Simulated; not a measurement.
# Bi2P2S6, r2SCAN: a self-consistent calculation at fixed positions

Program: an electronic-structure code (development build), plane waves with its own PAW datasets. The cell is a known structure type with other elements put in, then strained and with its atoms displaced. It was generated, and needn't be a real material.

## Input

Lengths are in Å, energies in eV and positions fractional. Keys for the starting density, mixing and convergence are left out.

```yaml
crystal:
  lattice:
    - [3.068883, 5.31652, -0.00443]
    - [-3.177095, 5.378997, -0.12093]
    - [-3.01942, 1.738273, 6.422186]
  atoms:
    - { symbol: Bi, position: [0.331931, 0.334841, 0.985522] }
    - { symbol: Bi, position: [0.681726, 0.649126, 0.019832] }
    - { symbol: P, position: [0.057452, 0.88196, 0.167293] }
    - { symbol: P, position: [0.951384, 0.091415, 0.84136] }
    - { symbol: S, position: [0.763287, 0.127083, 0.265796] }
    - { symbol: S, position: [0.111166, 0.489923, 0.269426] }
    - { symbol: S, position: [0.403505, 0.841964, 0.264589] }
    - { symbol: S, position: [0.241184, 0.859161, 0.738649] }
    - { symbol: S, position: [0.904687, 0.483343, 0.742839] }
    - { symbol: S, position: [0.618641, 0.156278, 0.745377] }
kpoints:
  mp_grid: { grid: [4, 4, 3], shift: [0.0, 0.5, 0.5] }
magnetization:
  spin_polarized: false
scf:
  occupations: { method: fermi_dirac }
  lower_state_search: "off"
hamiltonian:
  pseudopotentials: { kind: paw }
  xc: r2scan
basis:
  ecutwfc: 500
```

## Result

- Free energy: -31774.8524 eV per cell, -3177.4852 eV per atom (its zero depends on the PAW datasets)
- Energy extrapolated to zero smearing: -31774.7822 eV per cell
- Valence electrons: 76
- k-points at the start of the run: 24
- Spin: not polarised

Electrons near each atom are the smooth valence density's integral over a sphere (radii in Å: Bi 1.40, P 1.39, S 1.32). The spheres may overlap, only waves up to 11 Å⁻¹ are summed, and the values aren't ionic charges.

| Atom | Electrons |
|---|---|
| Bi 1 | 12.83 |
| Bi 2 | 12.81 |
| P 3 | 5.42 |
| P 4 | 5.69 |
| S 5 | 5.45 |
| S 6 | 5.45 |
| S 7 | 5.44 |
| S 8 | 5.47 |
| S 9 | 5.45 |
| S 10 | 5.61 |

Long-wave Fourier components of the smooth valence density, as its integral over the cell times exp(-iG·r), in electrons:

| h k l | d, Å | Re | Im |
|---|---|---|---|
| 0 0 1 | 6.497 | 26.9 | -0.47 |
| 1 1 0 | 5.186 | -4.10 | 0.17 |
| 1 0 0 | 5.182 | -3.29 | 0.42 |
| 0 1 1 | 5.178 | -3.35 | -0.36 |
| 0 1 0 | 4.839 | -5.38 | -0.64 |
| 1 0 -1 | 4.647 | -5.51 | 0.03 |
| 1 1 1 | 4.643 | -6.10 | 1.12 |
| 1 1 -1 | 3.643 | -8.07 | -0.79 |
| 1 0 1 | 3.638 | -7.47 | 0.99 |
| 0 1 2 | 3.552 | -7.12 | 0.16 |
| 0 0 2 | 3.248 | -2.42 | 0.51 |
| 0 1 -1 | 3.236 | -11.9 | -0.70 |
| 1 2 1 | 3.121 | 11.7 | 0.94 |
| 1 -1 -1 | 3.121 | 12.0 | -1.02 |

This state isn't known to be the ground state.
